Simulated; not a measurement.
# Ag4I2Ni4, a composed functional: a self-consistent calculation at fixed positions

Program: an electronic-structure code (development build), plane waves with its own PAW datasets. The cell is a known structure type with other elements put in, at an estimated volume. It was generated, and needn't be a real material.

## Input

Lengths are in Å, energies in eV and positions fractional. Keys for the starting density, mixing and convergence are left out.

```yaml
crystal:
  lattice:
    - [3.822462, 0.0, 0.0]
    - [-1.911231, 3.310352, 0.0]
    - [0.0, 0.0, 16.762422]
  atoms:
    - { symbol: Ag, position: [0.0, 0.0, 0.39078] }
    - { symbol: Ag, position: [0.0, 0.0, 0.89078] }
    - { symbol: Ag, position: [0.0, 0.0, 0.10922] }
    - { symbol: Ag, position: [0.0, 0.0, 0.60922] }
    - { symbol: I, position: [0.6667, 0.3333, 0.25] }
    - { symbol: I, position: [0.3334, 0.6667, 0.75] }
    - { symbol: Ni, position: [0.6667, 0.3333, 0.50262] }
    - { symbol: Ni, position: [0.3334, 0.6667, 0.00262] }
    - { symbol: Ni, position: [0.6667, 0.3333, 0.99738] }
    - { symbol: Ni, position: [0.3333, 0.6666, 0.49738] }
kpoints:
  mp_grid: { grid: [5, 5, 1], shift: [0.0, 0.0, 0.0] }
magnetization:
  spin_polarized: false
scf:
  occupations: { method: cold, width: 0.26 }
  lower_state_search: "off"
hamiltonian:
  pseudopotentials: { kind: paw }
  xc: { exchange: { pbe: 0.68, b88: 0.32 }, correlation: pbe }
basis:
  ecutwfc: 420
```

## Result

- Free energy: -68790.9624 eV per cell, -6879.0962 eV per atom (its zero depends on the PAW datasets)
- Energy extrapolated to zero smearing: -68790.9877 eV per cell
- Valence electrons: 182
- k-points at the start of the run: 13
- Spin: not polarised

Electrons near each atom are the smooth valence density's integral over a sphere (radii in Å: Ag 1.40, I 1.40, Ni 1.38). The spheres may overlap, only waves up to 11 Å⁻¹ are summed, and the values aren't ionic charges.

| Atom | Electrons |
|---|---|
| Ag 1 | 17.85 |
| Ag 2 | 17.85 |
| Ag 3 | 17.85 |
| Ag 4 | 17.85 |
| I 5 | 15.04 |
| I 6 | 15.04 |
| Ni 7 | 17.72 |
| Ni 8 | 17.72 |
| Ni 9 | 17.72 |
| Ni 10 | 17.72 |

Long-wave Fourier components of the smooth valence density, as its integral over the cell times exp(-iG·r), in electrons:

| h k l | d, Å | Re | Im |
|---|---|---|---|
| 0 0 2 | 8.381 | 51.7 | 0.00 |
| 0 0 4 | 4.191 | 31.0 | 0.00 |
| 0 1 0 | 3.310 | 14.6 | 0.00 |
| 1 0 0 | 3.310 | 14.6 | 0.01 |
| 1 -1 0 | 3.310 | 14.6 | 0.01 |
| 0 1 1 | 3.248 | -17.8 | 0.00 |
| 0 1 -1 | 3.248 | 17.8 | 0.00 |
| 1 0 1 | 3.248 | 17.8 | 0.00 |
| 1 0 -1 | 3.248 | -17.8 | 0.01 |
| 1 -1 1 | 3.248 | -17.8 | 0.01 |
| 1 -1 -1 | 3.248 | 17.8 | -0.01 |
| 0 1 2 | 3.079 | -6.93 | 0.00 |
| 0 1 -2 | 3.079 | -6.93 | 0.00 |
| 1 0 2 | 3.079 | -6.93 | 0.00 |

This state isn't known to be the ground state.
